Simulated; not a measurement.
# Eu8Si4, PBE: a self-consistent calculation at fixed positions

Program: an electronic-structure code (development build), plane waves with its own PAW datasets. The cell matches entry 1531856 of the Crystallography Open Database, at 0.992 times its volume per atom.

## Input

Lengths are in Å, energies in eV and positions fractional. Keys for the starting density, mixing and convergence are left out.

```yaml
crystal:
  lattice:
    - [7.79900936, 0.0, 0.0]
    - [0.0, 5.03280914, 0.0]
    - [0.0, 0.0, 9.3586118]
  atoms:
    - { symbol: Eu, position: [0.0188, 0.25, 0.6826] }
    - { symbol: Eu, position: [0.4812, 0.75, 0.1826] }
    - { symbol: Eu, position: [0.5188, 0.25, 0.8174] }
    - { symbol: Eu, position: [0.9812, 0.75, 0.3174] }
    - { symbol: Si, position: [0.248, 0.25, 0.409] }
    - { symbol: Si, position: [0.252, 0.75, 0.909] }
    - { symbol: Si, position: [0.748, 0.25, 0.091] }
    - { symbol: Si, position: [0.752, 0.75, 0.591] }
    - { symbol: Eu, position: [0.1558, 0.25, 0.079] }
    - { symbol: Eu, position: [0.3442, 0.75, 0.579] }
    - { symbol: Eu, position: [0.6558, 0.25, 0.421] }
    - { symbol: Eu, position: [0.8442, 0.75, 0.921] }
kpoints:
  mp_grid: { grid: [3, 4, 2], shift: [0.0, 0.5, 0.0] }
magnetization:
  spin_polarized: true
scf:
  occupations: { method: cold, width: 0.1806 }
hamiltonian:
  pseudopotentials: { kind: paw }
  xc: pbe
basis:
  ecutwfc: 420
```

## Result

- Free energy: -72680.2123 eV per cell, -6056.6844 eV per atom (its zero depends on the PAW datasets)
- Energy extrapolated to zero smearing: -72680.5180 eV per cell
- Valence electrons: 152
- k-points at the start of the run: 8
- Spin: collinear
- Total spin moment of the cell: about 56.0 μB

Electrons near each atom are the smooth valence density's integral over a sphere (radii in Å: Eu 1.40, Si 1.40). The spheres may overlap, only waves up to 11 Å⁻¹ are summed, and the values aren't ionic charges. The spin moments are the program's own, from other spheres that don't overlap.

| Atom | Electrons | Spin moment, μB |
|---|---|---|
| Eu 1 | 14.78 | 6.84 |
| Eu 2 | 14.78 | 6.84 |
| Eu 3 | 14.78 | 6.84 |
| Eu 4 | 14.78 | 6.84 |
| Si 5 | 3.13 | -0.18 |
| Si 6 | 3.13 | -0.18 |
| Si 7 | 3.13 | -0.18 |
| Si 8 | 3.13 | -0.18 |
| Eu 9 | 14.83 | 6.76 |
| Eu 10 | 14.83 | 6.76 |
| Eu 11 | 14.83 | 6.76 |
| Eu 12 | 14.83 | 6.76 |

Long-wave Fourier components of the smooth valence density, as its integral over the cell times exp(-iG·r), in electrons:

| h k l | d, Å | Re | Im |
|---|---|---|---|
| 1 0 1 | 5.991 | 4.61 | 0.00 |
| 1 0 -1 | 5.991 | 4.61 | 0.00 |
| 0 0 2 | 4.679 | -1.68 | 0.00 |
| 0 1 1 | 4.433 | 16.8 | 0.00 |
| 0 1 -1 | 4.433 | -16.8 | 0.00 |
| 1 0 2 | 4.013 | -29.8 | 0.00 |
| 1 0 -2 | 4.013 | 29.8 | 0.00 |
| 2 0 0 | 3.900 | 19.9 | 0.00 |
| 1 1 1 | 3.854 | -25.2 | 0.00 |
| 1 1 -1 | 3.854 | -25.2 | 0.00 |
| 1 -1 1 | 3.854 | 25.2 | 0.00 |
| 1 -1 -1 | 3.854 | 25.2 | 0.00 |
| 2 0 1 | 3.599 | -10.3 | 0.00 |
| 2 0 -1 | 3.599 | 10.3 | 0.00 |

This state isn't known to be the ground state.
